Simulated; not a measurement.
# P2Eu2Cl2, PBE0: a self-consistent calculation at fixed positions

Program: an electronic-structure code (development build), plane waves with its own PAW datasets. The cell is a known structure type with other elements put in, at an estimated volume. It was generated, and needn't be a real material.

## Input

Lengths are in Å, energies in eV and positions fractional. Keys for the starting density, mixing and convergence are left out.

```yaml
crystal:
  lattice:
    - [4.200108, 0.0, 0.0]
    - [0.0, 4.200108, 0.0]
    - [0.0, 0.0, 7.092701]
  atoms:
    - { symbol: P, position: [0.0, 0.0, 0.0] }
    - { symbol: P, position: [0.5, 0.5, 0.0] }
    - { symbol: Eu, position: [0.0, 0.5, 0.17] }
    - { symbol: Eu, position: [0.5, 0.0, 0.83] }
    - { symbol: Cl, position: [0.0, 0.5, 0.63] }
    - { symbol: Cl, position: [0.5, 0.0, 0.37] }
kpoints:
  mp_grid: { grid: [3, 3, 2], shift: [0, 0, 0] }
magnetization:
  spin_polarized: false
scf:
  occupations: { method: gaussian, width: 0.0166 }
hamiltonian:
  pseudopotentials: { kind: paw }
  xc: pbe0
basis:
  ecutwfc: 420
```

## Result

The hybrid ran on the mesh above. Its free energy and density were then corrected to a 4×4×3 mesh, by adding the change that a PBE run showed between the two meshes.

- Free energy: -21195.8891 eV per cell, -3532.6482 eV per atom (its zero depends on the PAW datasets)
- Valence electrons: 58
- Spin: not polarised

Electrons near each atom are the smooth valence density's integral over a sphere (radii in Å: P 1.39, Eu 1.40, Cl 1.28). The spheres may overlap, only waves up to 11 Å⁻¹ are summed, and the values aren't ionic charges.

| Atom | Electrons |
|---|---|
| P 1 | 5.15 |
| P 2 | 5.15 |
| Eu 3 | 15.14 |
| Eu 4 | 15.14 |
| Cl 5 | 6.21 |
| Cl 6 | 6.21 |

Long-wave Fourier components of the smooth valence density, as its integral over the cell times exp(-iG·r), in electrons:

| h k l | d, Å | Re | Im |
|---|---|---|---|
| 0 0 1 | 7.093 | 14.3 | 0.00 |
| 0 1 1 | 3.614 | 0.00 | 12.8 |
| 0 1 -1 | 3.614 | 0.00 | -12.8 |
| 1 0 1 | 3.614 | 0.00 | -12.9 |
| 1 0 -1 | 3.614 | 0.00 | 12.9 |
| 0 0 2 | 3.546 | -7.06 | 0.00 |
| 1 1 0 | 2.970 | -22.2 | 0.00 |
| 1 -1 0 | 2.970 | -22.2 | 0.00 |
| 1 1 1 | 2.740 | -1.31 | 0.00 |
| 1 1 -1 | 2.740 | -1.24 | 0.00 |
| 1 -1 1 | 2.740 | -1.25 | 0.00 |
| 1 -1 -1 | 2.740 | -1.32 | 0.00 |
| 0 1 2 | 2.710 | 0.00 | 20.8 |
| 0 1 -2 | 2.710 | 0.00 | -20.7 |

This state isn't known to be the ground state.
